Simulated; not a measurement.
# In4Li2Ru2, PBE with spin-orbit coupling: a self-consistent calculation at fixed positions

Program: an electronic-structure code (development build), plane waves with its own PAW datasets. The cell is strained, with displaced atoms. It was generated, and needn't be a real material.

## Input

Lengths are in Å, energies in eV and positions fractional. Keys for the starting density, mixing and convergence are left out.

```yaml
crystal:
  lattice:
    - [-3.14057, -0.001324, 3.096189]
    - [3.23208, 0.131231, 3.1877]
    - [0.132556, 6.720591, 0.129907]
  atoms:
    - { symbol: In, position: [0.997768, 0.503625, 0.244131] }
    - { symbol: In, position: [0.493427, 0.012717, 0.753494] }
    - { symbol: In, position: [0.0138, 0.508162, 0.747158] }
    - { symbol: In, position: [0.467319, 0.020751, 0.252572] }
    - { symbol: Li, position: [0.033014, 0.012767, 0.003056] }
    - { symbol: Li, position: [0.52226, 0.509782, 0.5064] }
    - { symbol: Ru, position: [0.010573, 0.015557, 0.492684], spin: 2, spin_axis: [0.01972, 0.99962, 0.01932] }
    - { symbol: Ru, position: [0.532552, 0.498813, 0.998912], spin: 2, spin_axis: [0.01972, 0.99962, 0.01932] }
kpoints:
  mp_grid: { grid: [4, 4, 3], shift: [0.5, 0.0, 0.0] }
magnetization:
  noncollinear: true
  spin_orbit: true
scf:
  occupations: { method: fermi_dirac }
hamiltonian:
  pseudopotentials: { kind: paw_fr }
  xc: pbe
basis:
  ecutwfc: 420
```

## Result

- Free energy: -34569.5762 eV per cell, -4321.1970 eV per atom (its zero depends on the PAW datasets)
- Energy extrapolated to zero smearing: -34569.4980 eV per cell
- Valence electrons: 90
- k-points at the start of the run: 48
- Spin: spinor wavefunctions, with every site's spin moment under 0.01 μB

Electrons near each atom are the smooth valence density's integral over a sphere (radii in Å: In 1.40, Li 1.40, Ru 1.40). The spheres may overlap, only waves up to 11 Å⁻¹ are summed, and the values aren't ionic charges.

| Atom | Electrons |
|---|---|
| In 1 | 11.65 |
| In 2 | 11.61 |
| In 3 | 11.61 |
| In 4 | 11.66 |
| Li 5 | 2.97 |
| Li 6 | 2.92 |
| Ru 7 | 15.19 |
| Ru 8 | 15.19 |

Long-wave Fourier components of the smooth valence density, as its integral over the cell times exp(-iG·r), in electrons:

| h k l | d, Å | Re | Im |
|---|---|---|---|
| 0 0 1 | 6.712 | 0.30 | -0.51 |
| 0 1 0 | 4.534 | -0.17 | -2.75 |
| 1 0 0 | 4.410 | 0.39 | -1.56 |
| 0 1 1 | 3.860 | -20.0 | 0.05 |
| 1 0 1 | 3.686 | -18.9 | 1.48 |
| 1 0 -1 | 3.686 | -17.7 | 3.36 |
| 0 1 -1 | 3.662 | -17.9 | 1.41 |
| 0 0 2 | 3.356 | -7.78 | 0.61 |
| 1 -1 0 | 3.183 | -7.21 | -5.88 |
| 1 1 0 | 3.139 | -7.73 | -3.74 |
| 1 -1 -1 | 2.922 | 1.65 | -1.68 |
| 1 1 1 | 2.887 | -2.09 | -0.70 |
| 1 -1 1 | 2.833 | -2.38 | -2.99 |
| 1 1 -1 | 2.802 | 1.52 | -0.15 |

This state isn't known to be the ground state.
